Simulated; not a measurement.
# Ba2BiSbO6, PBE: a self-consistent calculation at fixed positions

Program: an electronic-structure code (development build), plane waves with its own PAW datasets. The cell is a slab in vacuum. It was generated, and needn't be a real material.

## Input

Lengths are in Å, energies in eV and positions fractional. Keys for the starting density, mixing and convergence are left out.

```yaml
crystal:
  lattice:
    - [5.98555, 0.0, 0.0]
    - [-2.990191, -5.180861, 0.0]
    - [0.0, 0.0, 21.93148586]
  atoms:
    - { symbol: Ba, position: [0.703058, 0.292876, 0.41982959] }
    - { symbol: Ba, position: [0.063299, 0.984682, 0.52907558] }
    - { symbol: Bi, position: [0.697752, 0.296286, 0.59026622] }
    - { symbol: Sb, position: [0.351309, 0.625263, 0.47813363] }
    - { symbol: O, position: [0.085959, 0.508, 0.54431181] }
    - { symbol: O, position: [0.642695, 0.749654, 0.40973379] }
    - { symbol: O, position: [0.157133, 0.297346, 0.43083543] }
    - { symbol: O, position: [0.580201, 0.521489, 0.52944384] }
    - { symbol: O, position: [0.56739, 0.951922, 0.51981821] }
    - { symbol: O, position: [0.175237, 0.758707, 0.42639754] }
kpoints:
  mp_grid: { grid: [4, 4, 1], shift: [0.0, 0.0, 0.0] }
magnetization:
  spin_polarized: false
scf:
  occupations: { method: fermi_dirac }
hamiltonian:
  pseudopotentials: { kind: paw }
  xc: pbe
basis:
  ecutwfc: 420
efield:
  axis: 3
  dipole_correction: true
  amplitude: -0.005
```

## Result

- Free energy: -34184.4877 eV per cell, -3418.4488 eV per atom (its zero depends on the PAW datasets)
- Energy extrapolated to zero smearing: -34184.3897 eV per cell
- Valence electrons: 86
- k-points at the start of the run: 10
- Spin: not polarised

Electrons near each atom are the smooth valence density's integral over a sphere (radii in Å: Ba 1.40, Bi 1.40, Sb 1.40, O 0.95). The spheres may overlap, only waves up to 11 Å⁻¹ are summed, and the values aren't ionic charges.

| Atom | Electrons |
|---|---|
| Ba 1 | 7.32 |
| Ba 2 | 7.36 |
| Bi 3 | 12.69 |
| Sb 4 | 13.81 |
| O 5 | 5.64 |
| O 6 | 5.45 |
| O 7 | 5.59 |
| O 8 | 5.61 |
| O 9 | 5.66 |
| O 10 | 5.59 |

Long-wave Fourier components of the smooth valence density, as its integral over the cell times exp(-iG·r), in electrons:

| h k l | d, Å | Re | Im |
|---|---|---|---|
| 0 0 1 | 21.931 | -78.6 | -2.07 |
| 0 0 2 | 10.966 | 59.1 | 3.60 |
| 0 0 3 | 7.311 | -33.9 | -3.98 |
| 0 0 4 | 5.483 | 10.3 | 2.78 |
| 1 0 0 | 5.184 | -9.62 | 1.73 |
| 1 -1 0 | 5.182 | -11.7 | 7.86 |
| 0 1 0 | 5.181 | -14.0 | 0.36 |
| 1 0 1 | 5.045 | 3.27 | 0.43 |
| 1 0 -1 | 5.045 | 14.5 | 0.18 |
| 1 -1 1 | 5.043 | 15.6 | -12.3 |
| 1 -1 -1 | 5.043 | 4.19 | -4.66 |
| 0 1 1 | 5.042 | 19.7 | -1.83 |
| 0 1 -1 | 5.042 | 6.03 | -1.75 |
| 1 0 2 | 4.687 | 2.83 | -5.69 |

This state isn't known to be the ground state.
